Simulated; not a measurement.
# TiOW4C4, PBE +U: a self-consistent calculation at fixed positions

Program: an electronic-structure code (development build), plane waves with its own PAW datasets. The cell is a stack of two films. It was generated, and needn't be a real material.

## Input

Lengths are in Å, energies in eV and positions fractional. Keys for the starting density, mixing and convergence are left out.

```yaml
crystal:
  lattice:
    - [2.956243, -0.033584, -0.050697]
    - [1.507205, -2.589909, -0.000782]
    - [-0.251001, -0.140444, 14.641958]
  atoms:
    - { symbol: Ti, position: [0.222699, 0.219481, 0.127959] }
    - { symbol: O, position: [0.543241, 0.579955, 0.047211] }
    - { symbol: W, position: [0.764559, 0.018569, 0.353161] }
    - { symbol: W, position: [0.742016, 0.036471, 0.536156] }
    - { symbol: W, position: [0.779739, 0.056738, 0.729756] }
    - { symbol: W, position: [0.710128, 0.112504, 0.920686] }
    - { symbol: C, position: [0.419015, 0.761234, 0.249212] }
    - { symbol: C, position: [0.412918, 0.723364, 0.438873] }
    - { symbol: C, position: [0.434897, 0.755572, 0.631572] }
    - { symbol: C, position: [0.430428, 0.814017, 0.828249] }
kpoints:
  mp_grid: { grid: [7, 7, 2], shift: [0.0, 0.5, 0.5] }
magnetization:
  spin_polarized: true
scf:
  occupations: { method: fermi_dirac }
hamiltonian:
  pseudopotentials: { kind: paw }
  xc: pbe
  hubbard:
    projectors: all-electron-ortho-atomic
    sites:
      - { species: Ti, l: d, u_eff: 2.61 }
      - { species: W, l: d, u_eff: 2.01 }
basis:
  ecutwfc: 420
```

## Result

- Free energy: -45596.7928 eV per cell, -4559.6793 eV per atom (its zero depends on the PAW datasets)
- Energy extrapolated to zero smearing: -45596.7344 eV per cell
- Valence electrons: 90
- k-points at the start of the run: 49
- Spin: collinear
- Total spin moment of the cell: about 0.1 μB

Electrons near each atom are the smooth valence density's integral over a sphere (radii in Å: Ti 1.40, O 0.95, W 1.40, C 1.06). The spheres may overlap, only waves up to 11 Å⁻¹ are summed, and the values aren't ionic charges. The spin moments are the program's own, from other spheres that don't overlap.

| Atom | Electrons | Spin moment, μB |
|---|---|---|
| Ti 1 | 11.22 | 0.46 |
| O 2 | 5.73 | -0.03 |
| W 3 | 12.95 | -0.01 |
| W 4 | 12.93 | 0.00 |
| W 5 | 12.84 | 0.00 |
| W 6 | 12.68 | -0.22 |
| C 7 | 3.72 | -0.07 |
| C 8 | 4.19 | -0.01 |
| C 9 | 4.05 | 0.00 |
| C 10 | 4.10 | 0.02 |

Long-wave Fourier components of the smooth valence density, as its integral over the cell times exp(-iG·r), in electrons:

| h k l | d, Å | Re | Im |
|---|---|---|---|
| 0 0 1 | 14.633 | -1.89 | 2.98 |
| 0 0 2 | 7.317 | 3.38 | 1.72 |
| 0 0 3 | 4.878 | 0.48 | -4.90 |
| 0 0 4 | 3.658 | -5.55 | -2.27 |
| 0 0 5 | 2.927 | -12.8 | 16.4 |
| 1 1 0 | 2.588 | 7.74 | 10.2 |
| 0 1 0 | 2.572 | 20.4 | -4.78 |
| 1 1 -1 | 2.557 | 3.09 | -14.0 |
| 0 1 1 | 2.542 | -8.34 | -1.03 |
| 1 1 1 | 2.539 | -8.80 | -1.54 |
| 1 0 0 | 2.537 | -9.57 | 14.4 |
| 0 1 -1 | 2.525 | -7.18 | -11.0 |
| 1 0 -1 | 2.516 | 6.75 | -6.92 |
| 1 0 1 | 2.483 | -11.4 | -7.33 |

This state isn't known to be the ground state.
